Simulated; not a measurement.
# Ag2Ce6S4, a composed functional: a self-consistent calculation at fixed positions

Program: an electronic-structure code (development build), plane waves with its own PAW datasets. The cell is a known structure type with other elements put in, at an estimated volume. It was generated, and needn't be a real material.

## Input

Lengths are in Å, energies in eV and positions fractional. Keys for the starting density, mixing and convergence are left out.

```yaml
crystal:
  lattice:
    - [0.0, 0.0, 7.492961]
    - [6.932293, 0.0, 0.0]
    - [3.466146, 6.835045, -3.74648]
  atoms:
    - { symbol: Ag, position: [0.0, 0.0, 0.0] }
    - { symbol: Ag, position: [0.5, 0.0, 0.0] }
    - { symbol: Ce, position: [0.25, 0.5, 0.0] }
    - { symbol: Ce, position: [0.75, 0.5, 0.0] }
    - { symbol: S, position: [0.1303, 0.138, 0.2606] }
    - { symbol: S, position: [0.8697, 0.862, 0.7394] }
    - { symbol: S, position: [0.3697, 0.3986, 0.7394] }
    - { symbol: S, position: [0.6303, 0.6014, 0.2606] }
    - { symbol: Ce, position: [0.4797, 0.7703, 0.4594] }
    - { symbol: Ce, position: [0.0203, 0.2297, 0.5406] }
    - { symbol: Ce, position: [0.5203, 0.2297, 0.5406] }
    - { symbol: Ce, position: [0.9797, 0.7703, 0.4594] }
kpoints:
  mp_grid: { grid: [3, 3, 3], shift: [0.0, 0.0, 0.0] }
magnetization:
  spin_polarized: false
scf:
  occupations: { method: methfessel_paxton, width: 0.033 }
  lower_state_search: "off"
hamiltonian:
  pseudopotentials: { kind: paw }
  xc: { exchange: { b88: 0.67, rpw86: 0.33 }, correlation: pbe }
basis:
  ecutwfc: 420
```

## Result

- Free energy: -58549.6594 eV per cell, -4879.1383 eV per atom (its zero depends on the PAW datasets)
- Energy extrapolated to zero smearing: -58549.6582 eV per cell
- Valence electrons: 134
- k-points at the start of the run: 8
- Spin: not polarised

Electrons near each atom are the smooth valence density's integral over a sphere (radii in Å: Ag 1.40, Ce 1.40, S 1.32). The spheres may overlap, only waves up to 11 Å⁻¹ are summed, and the values aren't ionic charges.

| Atom | Electrons |
|---|---|
| Ag 1 | 17.95 |
| Ag 2 | 17.95 |
| Ce 3 | 9.27 |
| Ce 4 | 9.27 |
| S 5 | 5.34 |
| S 6 | 5.34 |
| S 7 | 5.34 |
| S 8 | 5.34 |
| Ce 9 | 9.33 |
| Ce 10 | 9.33 |
| Ce 11 | 9.33 |
| Ce 12 | 9.33 |

Long-wave Fourier components of the smooth valence density, as its integral over the cell times exp(-iG·r), in electrons:

| h k l | d, Å | Re | Im |
|---|---|---|---|
| 0 0 1 | 6.835 | 15.3 | 0.00 |
| 0 1 0 | 6.183 | 18.9 | 0.00 |
| 0 1 1 | 6.183 | 18.9 | 0.00 |
| 1 1 1 | 4.082 | -15.2 | 0.00 |
| 1 1 -1 | 4.082 | 15.2 | 0.00 |
| 1 -1 0 | 4.082 | 15.2 | 0.00 |
| 1 -1 -2 | 4.082 | -15.2 | 0.00 |
| 0 1 -1 | 3.808 | 8.51 | 0.00 |
| 0 1 2 | 3.808 | 8.51 | 0.00 |
| 2 0 -1 | 3.747 | 5.94 | 0.00 |
| 0 2 1 | 3.466 | 48.7 | 0.00 |
| 0 0 2 | 3.417 | 45.2 | 0.00 |
| 2 0 0 | 3.285 | 35.9 | 0.00 |
| 2 0 -2 | 3.285 | 35.9 | 0.00 |

This state isn't known to be the ground state.
